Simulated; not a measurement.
# C2H6, r2SCAN: a self-consistent calculation at fixed positions

Program: an electronic-structure code (development build), plane waves with its own PAW datasets. The system is an isolated atom, molecule or cluster in a periodic box.

## Input

Lengths are in Å, energies in eV and positions fractional. Keys for the starting density, mixing and convergence are left out.

```yaml
crystal:
  lattice:
    - [9.554463, 0.0, 0.0]
    - [0.0, 9.88358, 0.0]
    - [0.0, 0.0, 9.034749]
  atoms:
    - { symbol: C, position: [0.517157846, 0.42631066, 0.490371752] }
    - { symbol: C, position: [0.461676667, 0.572418924, 0.480061362] }
    - { symbol: H, position: [0.462063169, 0.364820874, 0.413775766] }
    - { symbol: H, position: [0.493371493, 0.387777064, 0.60090356] }
    - { symbol: H, position: [0.622612375, 0.424385986, 0.47010841] }
    - { symbol: H, position: [0.377387625, 0.578660024, 0.39909644] }
    - { symbol: H, position: [0.423947731, 0.609219958, 0.583401936] }
    - { symbol: H, position: [0.544074286, 0.635179126, 0.443029473] }
kpoints:
  mp_grid: { grid: [1, 1, 1], shift: [0.0, 0.0, 0.0] }
magnetization:
  spin_polarized: false
scf:
  occupations: { method: fermi_dirac }
  lower_state_search: "off"
hamiltonian:
  pseudopotentials: { kind: paw }
  xc: r2scan
basis:
  ecutwfc: 500
```

## Result

- Free energy: -600.4007 eV per cell, -75.0501 eV per atom (its zero depends on the PAW datasets)
- Energy extrapolated to zero smearing: -600.4007 eV per cell
- Valence electrons: 14
- k-points at the start of the run: 1
- Spin: not polarised

Electrons near each atom are the smooth valence density's integral over a sphere (radii in Å: C 1.06, H 0.66). The spheres may overlap, only waves up to 11 Å⁻¹ are summed, and the values aren't ionic charges.

| Atom | Electrons |
|---|---|
| C 1 | 4.73 |
| C 2 | 4.69 |
| H 3 | 0.92 |
| H 4 | 0.88 |
| H 5 | 0.97 |
| H 6 | 0.89 |
| H 7 | 0.92 |
| H 8 | 0.93 |

Long-wave Fourier components of the smooth valence density, as its integral over the cell times exp(-iG·r), in electrons:

| h k l | d, Å | Re | Im |
|---|---|---|---|
| 0 1 0 | 9.884 | -11.3 | -0.03 |
| 1 0 0 | 9.555 | -12.5 | -0.94 |
| 0 0 1 | 9.035 | -12.5 | -1.22 |
| 1 1 0 | 6.869 | 11.1 | 0.89 |
| 1 -1 0 | 6.869 | 9.00 | 0.62 |
| 0 1 1 | 6.668 | 10.4 | 1.00 |
| 0 1 -1 | 6.668 | 9.90 | -0.96 |
| 1 0 1 | 6.565 | 11.1 | 1.70 |
| 1 0 -1 | 6.565 | 11.4 | -0.28 |
| 1 1 1 | 5.468 | -10.1 | -1.50 |
| 1 1 -1 | 5.468 | -9.96 | 0.15 |
| 1 -1 1 | 5.468 | -7.79 | -1.23 |
| 1 -1 -1 | 5.468 | -8.47 | 0.28 |
| 0 2 0 | 4.942 | 5.03 | 0.02 |

This state isn't known to be the ground state.
